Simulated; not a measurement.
# Ni2Cs2F6, r2SCAN +U: a self-consistent calculation at fixed positions

Program: an electronic-structure code (development build), plane waves with its own PAW datasets. The cell matches entry 1527099 of the Crystallography Open Database, at 1.042 times its volume per atom.

## Input

Lengths are in Å, energies in eV and positions fractional. Keys for the starting density, mixing and convergence are left out.

```yaml
crystal:
  lattice:
    - [6.3216604, 0.0, 0.0]
    - [-3.1608302, 5.47471402, 0.0]
    - [0.0, 0.0, 5.29677286]
  atoms:
    - { symbol: Ni, position: [0.0, 0.0, 0.0], spin: -3.0 }
    - { symbol: Ni, position: [0.0, 0.0, 0.5], spin: -3.0 }
    - { symbol: Cs, position: [0.3333, 0.6667, 0.75], spin: 0.6 }
    - { symbol: Cs, position: [0.6666, 0.3333, 0.25], spin: 0.6 }
    - { symbol: F, position: [0.8569, 0.7138, 0.25], spin: 0.6 }
    - { symbol: F, position: [0.1431, 0.8569, 0.75], spin: 0.6 }
    - { symbol: F, position: [0.2862, 0.1431, 0.25], spin: 0.6 }
    - { symbol: F, position: [0.1431, 0.2862, 0.75], spin: 0.6 }
    - { symbol: F, position: [0.8569, 0.1431, 0.25], spin: 0.6 }
    - { symbol: F, position: [0.7138, 0.8569, 0.75], spin: 0.6 }
kpoints:
  mp_grid: { grid: [4, 4, 4], shift: [0.0, 0.0, 0.5] }
magnetization:
  spin_polarized: true
scf:
  occupations: { method: fermi_dirac }
  lower_state_search: "off"
hamiltonian:
  pseudopotentials: { kind: paw }
  xc: r2scan
  hubbard:
    projectors: all-electron-ortho-atomic
    sites: [{ species: Ni, l: d, u_eff: 5.75 }]
basis:
  ecutwfc: 500
```

## Result

- Free energy: -27916.9504 eV per cell, -2791.6950 eV per atom (its zero depends on the PAW datasets)
- Valence electrons: 96
- Spin: collinear
- Total spin moment of the cell: about -4.0 μB

Electrons near each atom are the smooth valence density's integral over a sphere (radii in Å: Ni 1.38, Cs 1.40, F 0.96). The spheres may overlap, only waves up to 11 Å⁻¹ are summed, and the values aren't ionic charges. The spin moments are the program's own, from other spheres that don't overlap.

| Atom | Electrons | Spin moment, μB |
|---|---|---|
| Ni 1 | 17.41 | -1.78 |
| Ni 2 | 17.41 | -1.78 |
| Cs 3 | 7.19 | -0.01 |
| Cs 4 | 7.19 | -0.01 |
| F 5 | 6.84 | -0.05 |
| F 6 | 6.84 | -0.05 |
| F 7 | 6.84 | -0.05 |
| F 8 | 6.84 | -0.05 |
| F 9 | 6.84 | -0.05 |
| F 10 | 6.84 | -0.05 |

Long-wave Fourier components of the smooth valence density, as its integral over the cell times exp(-iG·r), in electrons:

| h k l | d, Å | Re | Im |
|---|---|---|---|
| 1 0 0 | 5.475 | 39.2 | 0.00 |
| 1 -1 0 | 5.475 | 39.2 | 0.00 |
| 0 1 0 | 5.475 | 39.2 | 0.00 |
| 1 0 1 | 3.807 | 15.0 | 0.00 |
| 1 0 -1 | 3.807 | -15.0 | 0.00 |
| 1 -1 1 | 3.807 | -15.0 | 0.00 |
| 1 -1 -1 | 3.807 | 15.0 | 0.00 |
| 0 1 1 | 3.807 | -15.0 | 0.00 |
| 0 1 -1 | 3.807 | 15.0 | 0.00 |
| 2 -1 0 | 3.161 | 25.0 | 0.00 |
| 1 1 0 | 3.161 | 25.0 | 0.00 |
| 1 -2 0 | 3.161 | 25.0 | 0.00 |
| 2 0 0 | 2.737 | 9.21 | 0.00 |
| 2 -2 0 | 2.737 | 9.21 | 0.00 |

This state isn't known to be the ground state.
